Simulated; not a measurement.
# H2, r2SCAN: a self-consistent calculation at fixed positions

Program: an electronic-structure code (development build), plane waves with its own PAW datasets. The cell is a known structure type with other elements put in, then strained and with its atoms displaced. It was generated, and needn't be a real material.

## Input

Lengths are in Å, energies in eV and positions fractional. Keys for the starting density, mixing and convergence are left out.

```yaml
crystal:
  lattice:
    - [1.280323, 2.240416, 0.041168]
    - [-1.158753, 2.170228, 0.029944]
    - [-0.030133, -1.432208, 2.301659]
  atoms:
    - { symbol: H, position: [0.12274, 0.32433, 0.686787] }
    - { symbol: H, position: [0.711469, 0.726965, 0.311113] }
kpoints:
  mp_grid: { grid: [8, 9, 8], shift: [0.5, 0.5, 0.5] }
magnetization:
  spin_polarized: false
scf:
  occupations: { method: fermi_dirac }
  lower_state_search: "off"
hamiltonian:
  pseudopotentials: { kind: paw }
  xc: r2scan
basis:
  ecutwfc: 500
```

## Result

- Free energy: -29.3790 eV per cell, -14.6895 eV per atom (its zero depends on the PAW datasets)
- Energy extrapolated to zero smearing: -29.3774 eV per cell
- Valence electrons: 2
- k-points at the start of the run: 288
- Spin: not polarised

Electrons near each atom are the smooth valence density's integral over a sphere (radii in Å: H 0.66). The spheres may overlap, only waves up to 11 Å⁻¹ are summed, and the values aren't ionic charges.

| Atom | Electrons |
|---|---|
| H 1 | 0.47 |
| H 2 | 0.47 |

Long-wave Fourier components of the smooth valence density, as its integral over the cell times exp(-iG·r), in electrons:

| h k l | d, Å | Re | Im |
|---|---|---|---|
| 0 0 1 | 2.324 | -0.42 | 0.00 |
| 1 0 0 | 2.098 | 0.25 | 0.14 |
| 1 1 -1 | 2.080 | 0.35 | 0.13 |
| 0 1 0 | 2.000 | -0.27 | 0.04 |
| 1 1 0 | 1.889 | -0.57 | -0.21 |
| 1 0 -1 | 1.832 | -0.49 | -0.28 |
| 0 1 -1 | 1.781 | -0.30 | 0.05 |
| 1 0 1 | 1.378 | 0.16 | 0.09 |
| 1 1 -2 | 1.346 | 0.13 | 0.05 |
| 0 1 1 | 1.343 | 0.27 | -0.04 |
| 2 1 -1 | 1.290 | 0.16 | 0.19 |
| 1 2 -1 | 1.227 | 0.13 | 0.03 |
| 1 -1 0 | 1.218 | 0.12 | 0.09 |
| 1 1 1 | 1.196 | 0.09 | 0.03 |

This state isn't known to be the ground state.
